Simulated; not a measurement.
# Fe3Cl8SPb4, a composed functional: a self-consistent calculation at fixed positions

Program: an electronic-structure code (development build), plane waves with its own PAW datasets. The cell is a known structure type with other elements put in, then strained and with its atoms displaced. It was generated, and needn't be a real material.

## Input

Lengths are in Å, energies in eV and positions fractional. Keys for the starting density, mixing and convergence are left out.

```yaml
crystal:
  lattice:
    - [4.461214, -0.002938, -0.006116]
    - [-0.002938, 4.498888, -0.023002]
    - [-0.023913, -0.089941, 17.537388]
  atoms:
    - { symbol: Fe, position: [0.01347, 0.95792, 0.494423], spin: 4.0 }
    - { symbol: Cl, position: [0.030872, 0.474422, 0.501133] }
    - { symbol: Cl, position: [0.486017, 0.96966, 0.494194] }
    - { symbol: S, position: [0.052, 0.012803, 0.998459] }
    - { symbol: Pb, position: [0.49079, 0.506438, 0.103829] }
    - { symbol: Pb, position: [0.510017, 0.497125, 0.883327] }
    - { symbol: Pb, position: [0.525575, 0.539787, 0.385247] }
    - { symbol: Pb, position: [0.489866, 0.516778, 0.623653] }
    - { symbol: Fe, position: [0.987725, 0.005132, 0.240289], spin: -4.0 }
    - { symbol: Fe, position: [0.980686, 0.029086, 0.754902], spin: -4.0 }
    - { symbol: Cl, position: [0.053956, 0.996869, 0.363176] }
    - { symbol: Cl, position: [0.026139, 0.01972, 0.635334] }
    - { symbol: Cl, position: [0.051476, 0.518246, 0.214356] }
    - { symbol: Cl, position: [0.51894, 0.047464, 0.213891] }
    - { symbol: Cl, position: [0.998476, 0.523334, 0.778346] }
    - { symbol: Cl, position: [0.437356, 0.02758, 0.798813] }
kpoints:
  mp_grid: { grid: [4, 4, 1], shift: [0.5, 0.5, 0.0] }
magnetization:
  spin_polarized: true
scf:
  occupations: { method: fermi_dirac, width: 0.1096 }
hamiltonian:
  pseudopotentials: { kind: paw }
  xc: { exchange: { b88: 0.4, rpw86: 0.6 }, correlation: pbesol }
basis:
  ecutwfc: 420
```

## Result

- Free energy: -71135.2783 eV per cell, -4445.9549 eV per atom (its zero depends on the PAW datasets)
- Energy extrapolated to zero smearing: -71135.0307 eV per cell
- Valence electrons: 166
- k-points at the start of the run: 8
- Spin: collinear
- Total spin moment of the cell: about -3.7 μB

Electrons near each atom are the smooth valence density's integral over a sphere (radii in Å: Fe 1.40, Cl 1.28, S 1.32, Pb 1.40). The spheres may overlap, only waves up to 11 Å⁻¹ are summed, and the values aren't ionic charges. The spin moments are the program's own, from other spheres that don't overlap.

| Atom | Electrons | Spin moment, μB |
|---|---|---|
| Fe 1 | 16.17 | 1.98 |
| Cl 2 | 6.43 | 0.03 |
| Cl 3 | 6.48 | 0.03 |
| S 4 | 5.01 | -0.04 |
| Pb 5 | 11.76 | 0.01 |
| Pb 6 | 11.84 | 0.01 |
| Pb 7 | 11.84 | -0.02 |
| Pb 8 | 11.83 | 0.00 |
| Fe 9 | 15.94 | -2.52 |
| Fe 10 | 16.01 | -2.42 |
| Cl 11 | 6.41 | -0.02 |
| Cl 12 | 6.40 | -0.03 |
| Cl 13 | 6.37 | -0.06 |
| Cl 14 | 6.40 | -0.06 |
| Cl 15 | 6.39 | -0.05 |
| Cl 16 | 6.42 | -0.06 |

Long-wave Fourier components of the smooth valence density, as its integral over the cell times exp(-iG·r), in electrons:

| h k l | d, Å | Re | Im |
|---|---|---|---|
| 0 0 1 | 17.537 | -23.8 | 0.60 |
| 0 0 2 | 8.768 | -14.8 | 1.22 |
| 0 0 3 | 5.846 | -26.7 | -3.88 |
| 0 1 0 | 4.499 | 14.2 | 2.68 |
| 1 0 0 | 4.461 | 14.3 | -5.73 |
| 0 0 4 | 4.384 | 18.2 | 3.18 |
| 0 1 -1 | 4.368 | -17.7 | -4.42 |
| 0 1 1 | 4.347 | -11.3 | -8.56 |
| 1 0 -1 | 4.326 | -16.1 | 1.87 |
| 1 0 1 | 4.321 | -15.5 | 0.95 |
| 0 1 -2 | 4.019 | -12.8 | 5.52 |
| 0 1 2 | 3.986 | -16.4 | 8.94 |
| 1 0 -2 | 3.981 | -14.3 | -2.27 |
| 1 0 2 | 3.972 | -17.5 | -4.79 |

This state isn't known to be the ground state.
